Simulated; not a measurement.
# K2NiO2, B3LYP: a self-consistent calculation at fixed positions

Program: an electronic-structure code (development build), plane waves with its own PAW datasets. The cell is strained, with displaced atoms. It was generated, and needn't be a real material.

## Input

Lengths are in Å, energies in eV and positions fractional. Keys for the starting density, mixing and convergence are left out.

```yaml
crystal:
  lattice:
    - [-0.013635, 3.889882, -0.019461]
    - [3.857347, -0.013635, 0.002013]
    - [1.918587, 1.969727, -6.218375]
  atoms:
    - { symbol: K, position: [0.679309, 0.675037, 0.683513] }
    - { symbol: K, position: [0.343714, 0.36851, 0.317887] }
    - { symbol: Ni, position: [0.025852, 0.995542, 0.990772], spin: 2.0 }
    - { symbol: O, position: [0.878321, 0.860109, 0.257959] }
    - { symbol: O, position: [0.140548, 0.146165, 0.709121] }
kpoints:
  mp_grid: { grid: [5, 5, 3], shift: [0, 0, 0] }
magnetization:
  spin_polarized: true
scf:
  occupations: { method: fermi_dirac }
hamiltonian:
  pseudopotentials: { kind: paw }
  xc: b3lyp
basis:
  ecutwfc: 420
```

## Result

- Free energy: -10074.0097 eV per cell, -2014.8019 eV per atom (its zero depends on the PAW datasets)
- Energy extrapolated to zero smearing: -10074.0097 eV per cell
- Valence electrons: 48
- k-points at the start of the run: 38
- Spin: collinear
- Total spin moment of the cell: about 2.0 μB

Electrons near each atom are the smooth valence density's integral over a sphere (radii in Å: K 1.40, Ni 1.38, O 0.95). The spheres may overlap, only waves up to 11 Å⁻¹ are summed, and the values aren't ionic charges. The spin moments are the program's own, from other spheres that don't overlap.

| Atom | Electrons | Spin moment, μB |
|---|---|---|
| K 1 | 7.89 | 0.00 |
| K 2 | 7.90 | 0.00 |
| Ni 3 | 18.56 | 1.34 |
| O 4 | 5.72 | 0.28 |
| O 5 | 5.67 | 0.25 |

Long-wave Fourier components of the smooth valence density, as its integral over the cell times exp(-iG·r), in electrons:

| h k l | d, Å | Re | Im |
|---|---|---|---|
| 0 0 1 | 6.209 | 8.57 | 0.82 |
| 1 0 1 | 3.723 | 13.9 | -0.69 |
| 1 0 0 | 3.701 | 15.5 | -2.38 |
| 0 1 0 | 3.685 | 14.3 | 1.19 |
| 0 1 1 | 3.683 | 15.4 | 2.72 |
| 0 0 2 | 3.105 | -2.15 | -0.22 |
| 1 0 2 | 2.849 | 15.0 | -2.49 |
| 0 1 -1 | 2.823 | 14.9 | -0.70 |
| 0 1 2 | 2.821 | 15.2 | -0.83 |
| 1 0 -1 | 2.821 | 15.1 | -2.34 |
| 1 -1 0 | 2.749 | 30.3 | -2.17 |
| 1 1 1 | 2.729 | 30.3 | -2.71 |
| 1 -1 1 | 2.521 | 7.54 | -1.90 |
| 1 -1 -1 | 2.506 | 7.04 | -3.18 |

This state isn't known to be the ground state.
